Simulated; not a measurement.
# Pb3S3, PBE: a self-consistent calculation at fixed positions

Program: an electronic-structure code (development build), plane waves with its own PAW datasets. The cell is a slab in vacuum. It was generated, and needn't be a real material.

## Input

Lengths are in Å, energies in eV and positions fractional. Keys for the starting density, mixing and convergence are left out.

```yaml
crystal:
  lattice:
    - [4.118195, 0.0, 0.0]
    - [2.023561, 3.526929, 0.0]
    - [0.0, 0.0, 21.335597]
  atoms:
    - { symbol: Pb, position: [0.035146, 0.109266, 0.038483] }
    - { symbol: Pb, position: [0.378705, 0.367903, 0.191573] }
    - { symbol: Pb, position: [0.63922, 0.702015, 0.346084] }
    - { symbol: S, position: [0.666941, 0.73118, 0.12065] }
    - { symbol: S, position: [0.021615, 0.009393, 0.263975] }
    - { symbol: S, position: [0.368625, 0.305654, 0.417506] }
kpoints:
  mp_grid: { grid: [5, 5, 1], shift: [0.5, 0.5, 0.0] }
magnetization:
  spin_polarized: false
scf:
  occupations: { method: fermi_dirac }
  lower_state_search: "off"
hamiltonian:
  pseudopotentials: { kind: paw }
  xc: pbe
basis:
  ecutwfc: 420
```

## Result

- Free energy: -38426.3442 eV per cell, -6404.3907 eV per atom (its zero depends on the PAW datasets)
- Energy extrapolated to zero smearing: -38426.2837 eV per cell
- Valence electrons: 60
- k-points at the start of the run: 13
- Spin: not polarised

Electrons near each atom are the smooth valence density's integral over a sphere (radii in Å: Pb 1.40, S 1.32). The spheres may overlap, only waves up to 11 Å⁻¹ are summed, and the values aren't ionic charges.

| Atom | Electrons |
|---|---|
| Pb 1 | 11.86 |
| Pb 2 | 11.99 |
| Pb 3 | 11.92 |
| S 4 | 5.29 |
| S 5 | 5.30 |
| S 6 | 5.12 |

Long-wave Fourier components of the smooth valence density, as its integral over the cell times exp(-iG·r), in electrons:

| h k l | d, Å | Re | Im |
|---|---|---|---|
| 0 0 1 | 21.336 | 9.05 | -40.4 |
| 0 0 2 | 10.668 | -5.12 | -2.45 |
| 0 0 3 | 7.112 | 7.95 | -9.66 |
| 0 0 4 | 5.334 | -3.30 | -3.53 |
| 0 0 5 | 4.267 | 10.3 | -0.20 |
| 1 0 0 | 3.572 | -3.97 | -1.24 |
| 0 0 6 | 3.556 | 7.15 | -14.6 |
| 1 1 0 | 3.541 | -0.48 | -5.07 |
| 0 1 0 | 3.527 | 0.07 | -3.62 |
| 1 0 1 | 3.523 | 9.25 | 3.79 |
| 1 0 -1 | 3.523 | 9.73 | -10.8 |
| 1 1 1 | 3.493 | 6.69 | -1.18 |
| 1 1 -1 | 3.493 | 6.84 | -5.33 |
| 0 1 1 | 3.480 | 6.21 | -3.60 |

This state isn't known to be the ground state.
